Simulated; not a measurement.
# Ca2In4Re4, r2SCAN: a self-consistent calculation at fixed positions

Program: an electronic-structure code (development build), plane waves with its own PAW datasets. The cell is a known structure type with other elements put in, at an estimated volume. It was generated, and needn't be a real material.

## Input

Lengths are in Å, energies in eV and positions fractional. Keys for the starting density, mixing and convergence are left out.

```yaml
crystal:
  lattice:
    - [1.967687, 3.408129, 0.0]
    - [-1.967687, 3.408129, 0.0]
    - [0.0, 0.0, 17.033064]
  atoms:
    - { symbol: Ca, position: [0.0, 0.0, 0.5] }
    - { symbol: Ca, position: [0.0, 0.0, 0.0] }
    - { symbol: In, position: [0.6667, 0.6666, 0.32934] }
    - { symbol: In, position: [0.3334, 0.3333, 0.82934] }
    - { symbol: In, position: [0.6667, 0.6666, 0.17066] }
    - { symbol: In, position: [0.3333, 0.3333, 0.67066] }
    - { symbol: Re, position: [0.3333, 0.3334, 0.39679] }
    - { symbol: Re, position: [0.6666, 0.6667, 0.89679] }
    - { symbol: Re, position: [0.3333, 0.3334, 0.10321] }
    - { symbol: Re, position: [0.6667, 0.6667, 0.60321] }
kpoints:
  mp_grid: { grid: [5, 5, 1], shift: [0.0, 0.0, 0.5] }
magnetization:
  spin_polarized: false
scf:
  occupations: { method: fermi_dirac, width: 0.0211 }
  lower_state_search: "off"
hamiltonian:
  pseudopotentials: { kind: paw }
  xc: r2scan
basis:
  ecutwfc: 500
```

## Result

- Free energy: -69595.8935 eV per cell, -6959.5893 eV per atom (its zero depends on the PAW datasets)
- Energy extrapolated to zero smearing: -69595.8813 eV per cell
- Valence electrons: 132
- k-points at the start of the run: 9
- Spin: not polarised

Electrons near each atom are the smooth valence density's integral over a sphere (radii in Å: Ca 1.40, In 1.40, Re 1.40). The spheres may overlap, only waves up to 11 Å⁻¹ are summed, and the values aren't ionic charges.

| Atom | Electrons |
|---|---|
| Ca 1 | 8.77 |
| Ca 2 | 8.77 |
| In 3 | 11.85 |
| In 4 | 11.85 |
| In 5 | 11.85 |
| In 6 | 11.85 |
| Re 7 | 13.69 |
| Re 8 | 13.69 |
| Re 9 | 13.69 |
| Re 10 | 13.69 |

Long-wave Fourier components of the smooth valence density, as its integral over the cell times exp(-iG·r), in electrons:

| h k l | d, Å | Re | Im |
|---|---|---|---|
| 0 0 2 | 8.517 | 7.15 | 0.00 |
| 0 0 4 | 4.258 | -39.1 | 0.00 |
| 0 1 0 | 3.408 | -23.0 | 0.00 |
| 1 1 0 | 3.408 | -23.0 | 0.00 |
| 1 0 0 | 3.408 | -23.0 | 0.00 |
| 0 1 1 | 3.342 | 5.78 | 0.01 |
| 0 1 -1 | 3.342 | -5.78 | -0.01 |
| 1 1 1 | 3.342 | -5.78 | -0.01 |
| 1 1 -1 | 3.342 | 5.79 | 0.01 |
| 1 0 1 | 3.342 | 5.78 | -0.01 |
| 1 0 -1 | 3.342 | -5.79 | 0.01 |
| 0 1 2 | 3.164 | 15.6 | 0.00 |
| 0 1 -2 | 3.164 | 15.6 | 0.00 |
| 1 1 2 | 3.164 | 15.6 | 0.01 |

This state isn't known to be the ground state.
